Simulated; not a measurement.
# Ta2C2, PBEsol with spin-orbit coupling: a self-consistent calculation at fixed positions

Program: an electronic-structure code (development build), plane waves with its own PAW datasets. The cell is a known structure type with other elements put in, at an estimated volume. It was generated, and needn't be a real material.

## Input

Lengths are in Å, energies in eV and positions fractional. Keys for the starting density, mixing and convergence are left out.

```yaml
crystal:
  lattice:
    - [0.0, 2.940545, 0.0]
    - [2.940545, 0.0, 0.0]
    - [1.470272, 1.470272, -5.02895]
  atoms:
    - { symbol: Ta, position: [0.0, 0.0, 0.0] }
    - { symbol: Ta, position: [0.75, 0.25, 0.5] }
    - { symbol: C, position: [0.5, 0.5, 0.0] }
    - { symbol: C, position: [0.25, 0.75, 0.5] }
kpoints:
  mp_grid: { grid: [6, 6, 4], shift: [0.5, 0.5, 0.0] }
magnetization:
  noncollinear: true
  spin_orbit: true
scf:
  occupations: { method: methfessel_paxton, width: 0.0364 }
hamiltonian:
  pseudopotentials: { kind: paw_fr }
  xc: pbesol
basis:
  ecutwfc: 420
```

## Result

- Free energy: -20149.2936 eV per cell, -5037.3234 eV per atom (its zero depends on the PAW datasets)
- Energy extrapolated to zero smearing: -20149.2936 eV per cell
- Valence electrons: 34
- k-points at the start of the run: 45
- Spin: spinor wavefunctions, with every site's spin moment under 0.01 μB

Electrons near each atom are the smooth valence density's integral over a sphere (radii in Å: Ta 1.40, C 1.06). The spheres may overlap, only waves up to 11 Å⁻¹ are summed, and the values aren't ionic charges.

| Atom | Electrons |
|---|---|
| Ta 1 | 12.01 |
| Ta 2 | 12.01 |
| C 3 | 4.09 |
| C 4 | 4.09 |

Long-wave Fourier components of the smooth valence density, as its integral over the cell times exp(-iG·r), in electrons:

| h k l | d, Å | Re | Im |
|---|---|---|---|
| 0 1 0 | 2.822 | 3.91 | -3.91 |
| 0 1 1 | 2.822 | 3.91 | 3.91 |
| 1 0 0 | 2.822 | 3.91 | 3.91 |
| 1 0 1 | 2.822 | 3.91 | -3.91 |
| 0 0 2 | 2.514 | 14.4 | 0.00 |
| 0 1 2 | 2.211 | 2.65 | -2.65 |
| 0 1 -1 | 2.211 | 2.65 | 2.65 |
| 1 0 2 | 2.211 | 2.65 | 2.65 |
| 1 0 -1 | 2.211 | 2.65 | -2.65 |
| 1 1 2 | 1.921 | 8.45 | 0.00 |
| 1 1 0 | 1.921 | 8.45 | 0.00 |
| 1 -1 1 | 1.921 | 8.46 | 0.00 |
| 1 -1 -1 | 1.921 | 8.46 | 0.00 |
| 0 1 3 | 1.660 | 1.47 | 1.47 |

This state isn't known to be the ground state.
